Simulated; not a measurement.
# Ge2Se8Fe4, a composed functional: a self-consistent calculation at fixed positions

Program: an electronic-structure code (development build), plane waves with its own PAW datasets. The cell is a known structure type with other elements put in, then strained and with its atoms displaced. It was generated, and needn't be a real material.

## Input

Lengths are in Å, energies in eV and positions fractional. Keys for the starting density, mixing and convergence are left out.

```yaml
crystal:
  lattice:
    - [-0.010846, 5.166418, 5.312822]
    - [5.209671, 0.126368, 5.175608]
    - [5.357657, 5.177191, -0.021619]
  atoms:
    - { symbol: Ge, position: [0.022812, 0.971711, 0.000305] }
    - { symbol: Ge, position: [0.253815, 0.233415, 0.306255] }
    - { symbol: Se, position: [0.394627, 0.356576, 0.378427] }
    - { symbol: Se, position: [0.403613, 0.874517, 0.808343] }
    - { symbol: Se, position: [0.374369, 0.36525, 0.868949] }
    - { symbol: Se, position: [0.894941, 0.326925, 0.895366] }
    - { symbol: Se, position: [0.893051, 0.367263, 0.369037] }
    - { symbol: Se, position: [0.909784, 0.927754, 0.835102] }
    - { symbol: Se, position: [0.345517, 0.83873, 0.442778] }
    - { symbol: Se, position: [0.88399, 0.885099, 0.344818] }
    - { symbol: Fe, position: [0.61103, 0.625324, 0.639797] }
    - { symbol: Fe, position: [0.04775, 0.664159, 0.627052] }
    - { symbol: Fe, position: [0.650082, 0.648458, 0.090965] }
    - { symbol: Fe, position: [0.629348, 0.10223, 0.643809] }
kpoints:
  mp_grid: { grid: [3, 3, 3], shift: [0.0, 0.5, 0.0] }
magnetization:
  spin_polarized: false
scf:
  occupations: { method: fermi_dirac }
  lower_state_search: "off"
hamiltonian:
  pseudopotentials: { kind: paw }
  xc: { exchange: { rpw86: 0.12, pbe: 0.88 }, correlation: lyp }
basis:
  ecutwfc: 420
```

## Result

- Free energy: -70309.2018 eV per cell, -5022.0858 eV per atom (its zero depends on the PAW datasets)
- Energy extrapolated to zero smearing: -70308.8719 eV per cell
- Valence electrons: 220
- k-points at the start of the run: 14
- Spin: not polarised

Electrons near each atom are the smooth valence density's integral over a sphere (radii in Å: Ge 1.40, Se 1.40, Fe 1.40). The spheres may overlap, only waves up to 11 Å⁻¹ are summed, and the values aren't ionic charges.

| Atom | Electrons |
|---|---|
| Ge 1 | 14.25 |
| Ge 2 | 13.59 |
| Se 3 | 15.31 |
| Se 4 | 15.27 |
| Se 5 | 14.93 |
| Se 6 | 15.33 |
| Se 7 | 15.16 |
| Se 8 | 15.48 |
| Se 9 | 15.12 |
| Se 10 | 15.34 |
| Fe 11 | 15.62 |
| Fe 12 | 15.43 |
| Fe 13 | 15.09 |
| Fe 14 | 15.49 |

Long-wave Fourier components of the smooth valence density, as its integral over the cell times exp(-iG·r), in electrons:

| h k l | d, Å | Re | Im |
|---|---|---|---|
| 0 0 1 | 6.088 | -16.1 | 21.1 |
| 1 0 0 | 6.072 | 0.27 | 9.19 |
| 1 1 1 | 6.061 | 2.80 | -3.78 |
| 0 1 0 | 5.865 | 5.32 | 8.28 |
| 0 1 1 | 5.286 | -10.3 | 4.79 |
| 1 1 0 | 5.252 | 4.79 | -0.88 |
| 1 0 1 | 5.106 | 4.32 | 0.79 |
| 1 0 -1 | 3.784 | 21.9 | 16.6 |
| 1 1 2 | 3.723 | 15.8 | -7.25 |
| 2 1 1 | 3.704 | 24.9 | -5.57 |
| 1 2 1 | 3.670 | 23.3 | 0.13 |
| 1 -1 0 | 3.624 | 24.7 | -2.27 |
| 0 1 -1 | 3.620 | 21.5 | -13.4 |
| 0 1 2 | 3.220 | 34.7 | 18.6 |

This state isn't known to be the ground state.
